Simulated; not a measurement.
# Ge2NDy3BaAlH, PBE +U: a self-consistent calculation at fixed positions

Program: an electronic-structure code (development build), plane waves with its own PAW datasets. The cell is a stack of two films. It was generated, and needn't be a real material.

## Input

Lengths are in Å, energies in eV and positions fractional. Keys for the starting density, mixing and convergence are left out.

```yaml
crystal:
  lattice:
    - [4.408307, -0.016776, -0.001353]
    - [0.018397, -4.821491, 0.020688]
    - [-0.002745, -0.038262, 8.902156]
  atoms:
    - { symbol: Ge, position: [0.815921, 0.912973, 0.116902] }
    - { symbol: "N", position: [0.295769, 0.424199, 0.381224] }
    - { symbol: Dy, position: [0.791847, 0.418167, 0.361716] }
    - { symbol: Dy, position: [0.293398, 0.406941, 0.127191] }
    - { symbol: Dy, position: [0.337639, 0.929696, 0.382375] }
    - { symbol: Ba, position: [0.543982, 0.986907, 0.881783] }
    - { symbol: Al, position: [0.036341, 0.510994, 0.752094] }
    - { symbol: Ge, position: [0.520691, 0.433211, 0.592847] }
    - { symbol: H, position: [0.05865, 0.789537, 0.737698] }
kpoints:
  mp_grid: { grid: [4, 4, 2], shift: [0.5, 0.5, 0.5] }
magnetization:
  spin_polarized: true
scf:
  occupations: { method: gaussian, width: 0.1224 }
hamiltonian:
  pseudopotentials: { kind: paw }
  xc: pbe
  hubbard:
    projectors: all-electron-ortho-atomic
    sites: [{ species: Dy, l: f, u_eff: 6.7 }]
basis:
  ecutwfc: 420
```

## Result

- Free energy: -47290.4730 eV per cell, -5254.4970 eV per atom (its zero depends on the PAW datasets)
- Energy extrapolated to zero smearing: -47290.4514 eV per cell
- Valence electrons: 107
- k-points at the start of the run: 16
- Spin: collinear
- Total spin moment of the cell: about 15.7 μB

Electrons near each atom are the smooth valence density's integral over a sphere (radii in Å: Ge 1.40, N 1.02, Dy 1.40, Ba 1.40, Al 1.40, H 0.66). The spheres may overlap, only waves up to 11 Å⁻¹ are summed, and the values aren't ionic charges. The spin moments are the program's own, from other spheres that don't overlap.

| Atom | Electrons | Spin moment, μB |
|---|---|---|
| Ge 1 | 13.15 | -0.04 |
| N 2 | 5.01 | -0.05 |
| Dy 3 | 18.30 | 4.95 |
| Dy 4 | 17.90 | 4.99 |
| Dy 5 | 17.84 | 5.02 |
| Ba 6 | 7.59 | 0.00 |
| Al 7 | 2.41 | 0.00 |
| Ge 8 | 13.27 | -0.01 |
| H 9 | 0.80 | 0.00 |

Long-wave Fourier components of the smooth valence density, as its integral over the cell times exp(-iG·r), in electrons:

| h k l | d, Å | Re | Im |
|---|---|---|---|
| 0 0 1 | 8.902 | -11.3 | -35.7 |
| 0 1 0 | 4.821 | -12.6 | -9.15 |
| 0 0 2 | 4.451 | 2.55 | 3.17 |
| 1 0 0 | 4.408 | -19.6 | -4.02 |
| 0 1 1 | 4.255 | 8.95 | 7.06 |
| 0 1 -1 | 4.224 | 15.7 | 1.26 |
| 1 0 -1 | 3.951 | 14.9 | 4.97 |
| 1 0 1 | 3.949 | 5.51 | -4.22 |
| 0 1 2 | 3.284 | -2.36 | 11.8 |
| 1 1 0 | 3.266 | 1.35 | 4.82 |
| 0 1 -2 | 3.256 | 4.61 | -12.0 |
| 1 -1 0 | 3.241 | 4.68 | -4.11 |
| 1 0 -2 | 3.133 | -5.17 | -1.37 |
| 1 0 2 | 3.131 | -7.30 | -0.19 |

This state isn't known to be the ground state. An open f shell has many self-consistent states, and a run often ends in a higher one.
